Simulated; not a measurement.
# Pt4Ce2, r2SCAN: a self-consistent calculation at fixed positions

Program: an electronic-structure code (development build), plane waves with its own PAW datasets. The cell is a known structure type with other elements put in, at an estimated volume. It was generated, and needn't be a real material.

## Input

Lengths are in Å, energies in eV and positions fractional. Keys for the starting density, mixing and convergence are left out.

```yaml
crystal:
  lattice:
    - [0.0, 3.933348, 3.933348]
    - [3.933348, 0.0, 3.933348]
    - [3.933348, 3.933348, 0.0]
  atoms:
    - { symbol: Pt, position: [0.625, 0.625, 0.625] }
    - { symbol: Pt, position: [0.125, 0.625, 0.625] }
    - { symbol: Pt, position: [0.625, 0.625, 0.125] }
    - { symbol: Pt, position: [0.625, 0.125, 0.625] }
    - { symbol: Ce, position: [0.0, 0.0, 0.0] }
    - { symbol: Ce, position: [0.25, 0.25, 0.25] }
kpoints:
  mp_grid: { grid: [4, 4, 4], shift: [0.0, 0.0, 0.0] }
magnetization:
  spin_polarized: false
scf:
  occupations: { method: fermi_dirac }
  lower_state_search: standard
hamiltonian:
  pseudopotentials: { kind: paw }
  xc: r2scan
basis:
  ecutwfc: 500
```

## Result

- Free energy: -63332.8301 eV per cell, -10555.4717 eV per atom (its zero depends on the PAW datasets)
- Energy extrapolated to zero smearing: -63332.6039 eV per cell
- Valence electrons: 96
- k-points at the start of the run: 8
- Spin: not polarised

Electrons near each atom are the smooth valence density's integral over a sphere (radii in Å: Pt 1.40, Ce 1.40). The spheres may overlap, only waves up to 11 Å⁻¹ are summed, and the values aren't ionic charges.

| Atom | Electrons |
|---|---|
| Pt 1 | 17.02 |
| Pt 2 | 17.02 |
| Pt 3 | 17.02 |
| Pt 4 | 17.02 |
| Ce 5 | 9.30 |
| Ce 6 | 9.30 |

Long-wave Fourier components of the smooth valence density, as its integral over the cell times exp(-iG·r), in electrons:

| h k l | d, Å | Re | Im |
|---|---|---|---|
| 0 0 1 | 4.542 | -12.7 | 12.7 |
| 0 1 0 | 4.542 | -12.7 | 12.7 |
| 1 0 0 | 4.542 | -12.7 | 12.7 |
| 1 1 1 | 4.542 | -12.7 | -12.7 |
| 0 1 -1 | 2.781 | 7.71 | 0.00 |
| 1 0 -1 | 2.781 | 7.71 | 0.00 |
| 1 1 2 | 2.781 | 7.71 | 0.00 |
| 1 2 1 | 2.781 | 7.71 | 0.00 |
| 1 -1 0 | 2.781 | 7.71 | 0.00 |
| 2 1 1 | 2.781 | 7.71 | 0.00 |
| 0 1 2 | 2.372 | 14.5 | 14.5 |
| 0 2 1 | 2.372 | 14.5 | 14.5 |
| 1 0 2 | 2.372 | 14.5 | 14.5 |
| 1 1 -1 | 2.372 | 14.5 | -14.5 |

This state isn't known to be the ground state.
